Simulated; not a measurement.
# Bi3Ba2NbCrF6, a composed functional: a self-consistent calculation at fixed positions

Program: an electronic-structure code (development build), plane waves with its own PAW datasets. The cell is a stack of two films. It was generated, and needn't be a real material.

## Input

Lengths are in Å, energies in eV and positions fractional. Keys for the starting density, mixing and convergence are left out.

```yaml
crystal:
  lattice:
    - [5.485002, -0.080382, -0.055706]
    - [2.653682, 5.89178, -0.111825]
    - [-0.127421, -0.17383, 11.927513]
  atoms:
    - { symbol: Bi, position: [0.642188, 0.442242, 0.072548] }
    - { symbol: Bi, position: [0.873586, 0.987508, 0.462815] }
    - { symbol: Bi, position: [0.027949, 0.668362, 0.235914] }
    - { symbol: Ba, position: [0.588467, 0.553644, 0.47481] }
    - { symbol: Ba, position: [0.313689, 0.101702, 0.225181] }
    - { symbol: Nb, position: [0.749271, 0.063381, 0.719018] }
    - { symbol: Cr, position: [0.087343, 0.372921, 0.908154] }
    - { symbol: F, position: [0.913314, 0.219472, 0.810211] }
    - { symbol: F, position: [0.426421, 0.215093, 0.812509] }
    - { symbol: F, position: [0.567997, 0.926212, 0.628709] }
    - { symbol: F, position: [0.062187, 0.923707, 0.630489] }
    - { symbol: F, position: [0.892233, 0.763489, 0.802805] }
    - { symbol: F, position: [0.584112, 0.373316, 0.64336] }
kpoints:
  mp_grid: { grid: [4, 3, 2], shift: [0.5, 0.5, 0.0] }
magnetization:
  spin_polarized: false
scf:
  occupations: { method: gaussian, width: 0.0386 }
  lower_state_search: "off"
hamiltonian:
  pseudopotentials: { kind: paw }
  xc: { exchange: { rpbe: 0.46, b88: 0.54 }, correlation: pbesol }
basis:
  ecutwfc: 420
```

## Result

- Free energy: -62118.9764 eV per cell, -4778.3828 eV per atom (its zero depends on the PAW datasets)
- Energy extrapolated to zero smearing: -62118.9662 eV per cell
- Valence electrons: 134
- k-points at the start of the run: 12
- Spin: not polarised

Electrons near each atom are the smooth valence density's integral over a sphere (radii in Å: Bi 1.40, Ba 1.40, Nb 1.40, Cr 1.40, F 0.96). The spheres may overlap, only waves up to 11 Å⁻¹ are summed, and the values aren't ionic charges.

| Atom | Electrons |
|---|---|
| Bi 1 | 12.76 |
| Bi 2 | 12.93 |
| Bi 3 | 12.84 |
| Ba 4 | 7.37 |
| Ba 5 | 7.34 |
| Nb 6 | 12.05 |
| Cr 7 | 12.92 |
| F 8 | 6.79 |
| F 9 | 6.74 |
| F 10 | 6.77 |
| F 11 | 6.78 |
| F 12 | 6.67 |
| F 13 | 6.74 |

Long-wave Fourier components of the smooth valence density, as its integral over the cell times exp(-iG·r), in electrons:

| h k l | d, Å | Re | Im |
|---|---|---|---|
| 0 0 1 | 11.922 | -4.71 | 19.8 |
| 0 0 2 | 5.961 | -15.2 | -5.39 |
| 0 1 0 | 5.928 | 5.05 | -12.3 |
| 0 1 -1 | 5.371 | -46.5 | -32.9 |
| 0 1 1 | 5.247 | -9.36 | -0.80 |
| 1 0 0 | 5.034 | 13.7 | 24.5 |
| 1 1 0 | 4.920 | 7.30 | 19.4 |
| 1 0 -1 | 4.650 | 18.8 | -10.3 |
| 1 0 1 | 4.625 | -9.05 | -12.8 |
| 1 1 -1 | 4.599 | -10.7 | -13.2 |
| 1 1 1 | 4.498 | -24.9 | -10.3 |
| 0 1 -2 | 4.266 | -21.6 | 2.76 |
| 0 1 2 | 4.143 | -4.37 | -5.69 |
| 0 0 3 | 3.974 | -13.7 | 1.14 |

This state isn't known to be the ground state.
